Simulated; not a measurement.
# Tl2Ti2Au2S10, PBE: a self-consistent calculation at fixed positions

Program: an electronic-structure code (development build), plane waves with its own PAW datasets. The cell is a known structure type with other elements put in, then strained and with its atoms displaced. It was generated, and needn't be a real material.

## Input

Lengths are in Å, energies in eV and positions fractional. Keys for the starting density, mixing and convergence are left out.

```yaml
crystal:
  lattice:
    - [6.24619, -0.025637, -0.025353]
    - [-0.266265, 7.082155, -0.063592]
    - [-1.224351, -2.652148, 8.500529]
  atoms:
    - { symbol: Tl, position: [0.279617, 0.318724, 0.551856] }
    - { symbol: Tl, position: [0.720321, 0.678079, 0.452797] }
    - { symbol: Ti, position: [0.498633, 0.276052, 0.005402] }
    - { symbol: Ti, position: [0.499919, 0.715328, 0.003206] }
    - { symbol: Au, position: [0.717079, 0.112795, 0.275976] }
    - { symbol: Au, position: [0.287163, 0.893563, 0.727071] }
    - { symbol: S, position: [0.396295, 0.064377, 0.178456] }
    - { symbol: S, position: [0.601107, 0.938243, 0.823426] }
    - { symbol: S, position: [0.346162, 0.540607, 0.134269] }
    - { symbol: S, position: [0.666938, 0.463132, 0.864827] }
    - { symbol: S, position: [0.846727, 0.309653, 0.173943] }
    - { symbol: S, position: [0.15009, 0.689321, 0.820722] }
    - { symbol: S, position: [0.148436, 0.159383, 0.826165] }
    - { symbol: S, position: [0.842967, 0.833045, 0.16861] }
    - { symbol: S, position: [0.771738, 0.181359, 0.503416] }
    - { symbol: S, position: [0.225005, 0.816609, 0.497067] }
kpoints:
  mp_grid: { grid: [3, 3, 2], shift: [0.0, 0.5, 0.5] }
magnetization:
  spin_polarized: false
scf:
  occupations: { method: fermi_dirac }
  lower_state_search: "off"
hamiltonian:
  pseudopotentials: { kind: paw }
  xc: pbe
basis:
  ecutwfc: 420
```

## Result

- Free energy: -63202.2024 eV per cell, -3950.1376 eV per atom (its zero depends on the PAW datasets)
- Energy extrapolated to zero smearing: -63202.0194 eV per cell
- Valence electrons: 148
- k-points at the start of the run: 9
- Spin: not polarised

Electrons near each atom are the smooth valence density's integral over a sphere (radii in Å: Tl 1.40, Ti 1.40, Au 1.40, S 1.32). The spheres may overlap, only waves up to 11 Å⁻¹ are summed, and the values aren't ionic charges.

| Atom | Electrons |
|---|---|
| Tl 1 | 11.12 |
| Tl 2 | 11.12 |
| Ti 3 | 11.13 |
| Ti 4 | 11.22 |
| Au 5 | 19.19 |
| Au 6 | 19.25 |
| S 7 | 5.71 |
| S 8 | 5.79 |
| S 9 | 5.44 |
| S 10 | 5.33 |
| S 11 | 5.60 |
| S 12 | 5.55 |
| S 13 | 5.51 |
| S 14 | 5.46 |
| S 15 | 5.89 |
| S 16 | 5.83 |

Long-wave Fourier components of the smooth valence density, as its integral over the cell times exp(-iG·r), in electrons:

| h k l | d, Å | Re | Im |
|---|---|---|---|
| 0 0 1 | 8.471 | 5.43 | -0.05 |
| 0 1 0 | 6.739 | 17.8 | -0.55 |
| 0 1 -1 | 6.300 | 12.6 | -0.34 |
| 1 0 0 | 6.162 | -32.2 | 0.40 |
| 1 0 -1 | 5.408 | -57.5 | -0.66 |
| 1 -1 0 | 4.760 | -10.1 | -0.64 |
| 1 0 1 | 4.645 | 20.0 | 0.51 |
| 0 1 1 | 4.626 | -19.8 | 0.78 |
| 1 1 -1 | 4.486 | -16.9 | 0.84 |
| 1 1 0 | 4.361 | 8.72 | -0.77 |
| 1 -1 1 | 4.328 | 14.0 | -0.02 |
| 0 0 2 | 4.235 | -1.81 | -1.17 |
| 0 1 -2 | 4.217 | -26.4 | -0.22 |
| 1 -1 -1 | 3.992 | -18.9 | -0.03 |

This state isn't known to be the ground state.
